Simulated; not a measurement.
# Al2CsS4, HSE06: a self-consistent calculation at fixed positions

Program: an electronic-structure code (development build), plane waves with its own PAW datasets. The cell is a known structure type with other elements put in, at an estimated volume. It was generated, and needn't be a real material.

## Input

Lengths are in Å, energies in eV and positions fractional. Keys for the starting density, mixing and convergence are left out.

```yaml
crystal:
  lattice:
    - [0.0, 5.802109, 0.0]
    - [5.802109, 0.0, 0.0]
    - [2.901055, 2.901055, -5.423619]
  atoms:
    - { symbol: Al, position: [0.5, 0.5, 0.0] }
    - { symbol: Cs, position: [0.0, 0.0, 0.0] }
    - { symbol: Al, position: [0.75, 0.25, 0.5] }
    - { symbol: S, position: [0.397, 0.417, 0.726] }
    - { symbol: S, position: [0.583, 0.123, 0.274] }
    - { symbol: S, position: [0.877, 0.857, 0.726] }
    - { symbol: S, position: [0.143, 0.603, 0.274] }
kpoints:
  mp_grid: { grid: [2, 2, 2], shift: [0, 0, 0] }
magnetization:
  spin_polarized: false
scf:
  occupations: { method: fermi_dirac }
hamiltonian:
  pseudopotentials: { kind: paw }
  xc: hse06
basis:
  ecutwfc: 420
```

## Result

The hybrid ran on the mesh above. Its free energy and density were then corrected to a 4×4×4 mesh, by adding the change that a PBE run showed between the two meshes.

- Free energy: -10363.7138 eV per cell, -1480.5305 eV per atom (its zero depends on the PAW datasets)
- Valence electrons: 39
- k-points at the start of the run: 4
- Spin: not polarised

Electrons near each atom are the smooth valence density's integral over a sphere (radii in Å: Al 1.40, Cs 1.40, S 1.32). The spheres may overlap, only waves up to 11 Å⁻¹ are summed, and the values aren't ionic charges.

| Atom | Electrons |
|---|---|
| Al 1 | 2.03 |
| Cs 2 | 6.92 |
| Al 3 | 1.86 |
| S 4 | 5.32 |
| S 5 | 5.32 |
| S 6 | 5.32 |
| S 7 | 5.32 |

Long-wave Fourier components of the smooth valence density, as its integral over the cell times exp(-iG·r), in electrons:

| h k l | d, Å | Re | Im |
|---|---|---|---|
| 0 0 1 | 5.424 | 3.33 | 0.00 |
| 0 1 1 | 5.116 | 2.91 | 0.62 |
| 1 0 1 | 5.116 | 2.91 | -0.62 |
| 0 1 0 | 5.116 | 2.91 | -0.62 |
| 1 0 0 | 5.116 | 2.91 | 0.62 |
| 1 1 1 | 4.103 | 5.09 | 0.00 |
| 1 -1 0 | 4.103 | 5.09 | 0.00 |
| 1 1 2 | 3.272 | 4.65 | -11.9 |
| 1 1 0 | 3.272 | 4.65 | 11.9 |
| 1 -1 1 | 3.272 | 4.65 | 11.9 |
| 1 -1 -1 | 3.272 | 4.65 | -11.9 |
| 0 1 2 | 3.069 | 3.92 | -0.68 |
| 0 1 -1 | 3.069 | 3.92 | 0.68 |
| 1 0 2 | 3.069 | 3.92 | 0.68 |

This state isn't known to be the ground state.
